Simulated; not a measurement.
# Cu4IYb, r2SCAN: a self-consistent calculation at fixed positions

Program: an electronic-structure code (development build), plane waves with its own PAW datasets. The cell is a known structure type with other elements put in, then strained and with its atoms displaced. It was generated, and needn't be a real material.

## Input

Lengths are in Å, energies in eV and positions fractional. Keys for the starting density, mixing and convergence are left out.

```yaml
crystal:
  lattice:
    - [-0.048065, 3.654163, 3.499672]
    - [3.719734, -0.044449, 3.496056]
    - [3.848796, 3.779609, -0.173511]
  atoms:
    - { symbol: Cu, position: [0.370851, 0.37969, 0.394749] }
    - { symbol: Cu, position: [0.895825, 0.383562, 0.381885] }
    - { symbol: Cu, position: [0.381638, 0.351303, 0.929752] }
    - { symbol: Cu, position: [0.36072, 0.89388, 0.367154] }
    - { symbol: I, position: [0.997257, 0.984201, 0.005129] }
    - { symbol: Yb, position: [0.752955, 0.718164, 0.758926] }
kpoints:
  mp_grid: { grid: [4, 4, 4], shift: [0.0, 0.5, 0.5] }
magnetization:
  spin_polarized: false
scf:
  occupations: { method: fermi_dirac }
  lower_state_search: "off"
hamiltonian:
  pseudopotentials: { kind: paw }
  xc: r2scan
basis:
  ecutwfc: 500
```

## Result

- Free energy: -47858.0710 eV per cell, -7976.3452 eV per atom (its zero depends on the PAW datasets)
- Energy extrapolated to zero smearing: -47857.9969 eV per cell
- Valence electrons: 117
- k-points at the start of the run: 32
- Spin: not polarised

Electrons near each atom are the smooth valence density's integral over a sphere (radii in Å: Cu 1.40, I 1.40, Yb 1.40). The spheres may overlap, only waves up to 11 Å⁻¹ are summed, and the values aren't ionic charges.

| Atom | Electrons |
|---|---|
| Cu 1 | 18.59 |
| Cu 2 | 18.59 |
| Cu 3 | 18.56 |
| Cu 4 | 18.58 |
| I 5 | 15.16 |
| Yb 6 | 22.11 |

Long-wave Fourier components of the smooth valence density, as its integral over the cell times exp(-iG·r), in electrons:

| h k l | d, Å | Re | Im |
|---|---|---|---|
| 0 0 1 | 4.447 | -7.49 | -7.54 |
| 1 0 0 | 4.249 | -7.90 | -6.18 |
| 0 1 0 | 4.247 | -12.3 | -5.17 |
| 1 1 1 | 4.172 | -4.08 | 8.31 |
| 0 1 1 | 3.804 | -6.62 | -1.78 |
| 1 0 1 | 3.736 | -15.9 | 2.40 |
| 1 1 0 | 3.579 | -11.2 | -1.76 |
| 1 1 2 | 2.692 | 26.7 | 9.82 |
| 1 0 -1 | 2.670 | 24.9 | 0.76 |
| 0 1 -1 | 2.645 | 25.4 | 2.00 |
| 1 -1 0 | 2.639 | 23.9 | -7.64 |
| 1 2 1 | 2.547 | 22.2 | 4.80 |
| 2 1 1 | 2.527 | 23.5 | 6.27 |
| 0 1 2 | 2.332 | 17.1 | -37.8 |

This state isn't known to be the ground state.
